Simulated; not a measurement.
# YAg2, a composed functional: a self-consistent calculation at fixed positions

Program: an electronic-structure code (development build), plane waves with its own PAW datasets. The cell is a known structure type with other elements put in, at an estimated volume. It was generated, and needn't be a real material.

## Input

Lengths are in Å, energies in eV and positions fractional. Keys for the starting density, mixing and convergence are left out.

```yaml
crystal:
  lattice:
    - [0.0, 3.733593, 0.0]
    - [3.733593, 0.0, 0.0]
    - [1.866797, 1.866797, -4.672103]
  atoms:
    - { symbol: "Y", position: [0.0, 0.0, 0.0] }
    - { symbol: Ag, position: [0.326, 0.326, 0.348] }
    - { symbol: Ag, position: [0.674, 0.674, 0.652] }
kpoints:
  mp_grid: { grid: [3, 3, 2], shift: [0, 0, 0] }
magnetization:
  spin_polarized: false
scf:
  occupations: { method: fermi_dirac, width: 0.0772 }
hamiltonian:
  pseudopotentials: { kind: paw }
  xc:
    exchange: pbe
    correlation: pbe
    exx: { coeff: 0.18, omega: 0.301 }
basis:
  ecutwfc: 420
```

## Result

The hybrid ran on the mesh above. Its free energy and density were then corrected to a 5×5×4 mesh, by adding the change that a PBE run showed between the two meshes.

- Free energy: -19037.0907 eV per cell, -6345.6969 eV per atom (its zero depends on the PAW datasets)
- Valence electrons: 49
- k-points at the start of the run: 8
- Spin: not polarised

Electrons near each atom are the smooth valence density's integral over a sphere (radii in Å: Y 1.40, Ag 1.40). The spheres may overlap, only waves up to 11 Å⁻¹ are summed, and the values aren't ionic charges.

| Atom | Electrons |
|---|---|
| Y 1 | 8.81 |
| Ag 2 | 18.11 |
| Ag 3 | 18.11 |

Long-wave Fourier components of the smooth valence density, as its integral over the cell times exp(-iG·r), in electrons:

| h k l | d, Å | Re | Im |
|---|---|---|---|
| 0 0 1 | 4.672 | -10.7 | 0.00 |
| 0 1 0 | 3.467 | -6.77 | 0.00 |
| 0 1 1 | 3.467 | -6.78 | 0.00 |
| 1 0 0 | 3.467 | -6.77 | 0.00 |
| 1 0 1 | 3.467 | -6.78 | 0.00 |
| 1 1 1 | 2.640 | 27.2 | 0.00 |
| 1 -1 0 | 2.640 | 27.2 | 0.00 |
| 0 1 2 | 2.392 | 24.3 | 0.00 |
| 0 1 -1 | 2.392 | 24.3 | 0.00 |
| 1 0 2 | 2.392 | 24.3 | 0.00 |
| 1 0 -1 | 2.392 | 24.3 | 0.00 |
| 0 0 2 | 2.336 | -3.01 | 0.00 |
| 1 1 0 | 2.299 | -7.69 | 0.00 |
| 1 1 2 | 2.299 | -7.69 | 0.00 |

This state isn't known to be the ground state.
